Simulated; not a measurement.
# B3NaBa4N6, LDA: a self-consistent calculation at fixed positions

Program: an electronic-structure code (development build), plane waves with its own PAW datasets. The cell is strained, with displaced atoms. It was generated, and needn't be a real material.

## Input

Lengths are in Å, energies in eV and positions fractional. Keys for the starting density, mixing and convergence are left out.

```yaml
crystal:
  lattice:
    - [-3.99639, 3.999733, 3.989961]
    - [3.995124, -3.996579, 3.98554]
    - [3.987946, 3.988135, -3.986806]
  atoms:
    - { symbol: B, position: [0.000538, 0.521913, 0.474491] }
    - { symbol: B, position: [0.492604, 0.010379, 0.486529] }
    - { symbol: B, position: [0.495468, 0.500186, 0.02841] }
    - { symbol: Na, position: [0.989236, 0.014996, 0.993611] }
    - { symbol: Ba, position: [0.503238, 0.511587, 0.493025] }
    - { symbol: Ba, position: [0.500674, 0.998073, 0.988021] }
    - { symbol: Ba, position: [0.978489, 0.981726, 0.495468] }
    - { symbol: Ba, position: [0.002959, 0.495836, 0.00657] }
    - { symbol: "N", position: [0.977007, 0.326352, 0.314178] }
    - { symbol: "N", position: [0.322388, 0.995393, 0.324165] }
    - { symbol: "N", position: [0.005199, 0.663127, 0.678894] }
    - { symbol: "N", position: [0.675648, 0.980923, 0.666713] }
    - { symbol: "N", position: [0.326706, 0.341273, 0.006108] }
    - { symbol: "N", position: [0.672284, 0.662147, 0.008799] }
kpoints:
  mp_grid: { grid: [3, 3, 3], shift: [0.0, 0.0, 0.0] }
magnetization:
  spin_polarized: false
scf:
  occupations: { method: tetrahedron }
  lower_state_search: "off"
hamiltonian:
  pseudopotentials: { kind: paw }
  xc: lda
basis:
  ecutwfc: 420
```

## Result

- Free energy: -27289.9456 eV per cell, -1949.2818 eV per atom (its zero depends on the PAW datasets)
- Valence electrons: 88
- k-points at the start of the run: 14
- Spin: not polarised

Electrons near each atom are the smooth valence density's integral over a sphere (radii in Å: B 1.15, Na 1.40, Ba 1.40, N 1.02). The spheres may overlap, only waves up to 11 Å⁻¹ are summed, and the values aren't ionic charges.

| Atom | Electrons |
|---|---|
| B 1 | 4.16 |
| B 2 | 4.00 |
| B 3 | 4.56 |
| Na 4 | 8.35 |
| Ba 5 | 7.38 |
| Ba 6 | 7.37 |
| Ba 7 | 7.38 |
| Ba 8 | 7.39 |
| N 9 | 5.01 |
| N 10 | 5.08 |
| N 11 | 4.92 |
| N 12 | 4.81 |
| N 13 | 5.19 |
| N 14 | 4.89 |

Long-wave Fourier components of the smooth valence density, as the integral over the cell of the density times exp(-iG·r), in electrons:

| h k l | d, Å | Re | Im |
|---|---|---|---|
| 1 -1 0 | 5.652 | 5.99 | 2.03 |
| 1 0 0 | 5.646 | 6.51 | 1.89 |
| 1 0 -1 | 5.643 | 6.20 | -1.03 |
| 0 1 -1 | 5.642 | 5.83 | -4.43 |
| 0 1 0 | 5.641 | 5.41 | 1.26 |
| 0 0 1 | 5.641 | 6.87 | -1.55 |
| 1 -1 1 | 3.994 | 3.19 | 1.75 |
| 1 -1 -1 | 3.991 | 4.22 | 1.47 |
| 1 1 -1 | 3.988 | 4.60 | -0.38 |
| 2 -1 0 | 3.263 | -7.46 | 2.03 |
| 2 -1 -1 | 3.262 | -3.83 | -0.21 |
| 1 -2 1 | 3.261 | -9.16 | 2.95 |
| 1 -2 0 | 3.260 | -5.39 | 1.07 |
| 2 0 -1 | 3.260 | -6.15 | -0.29 |

This state isn't known to be the ground state.
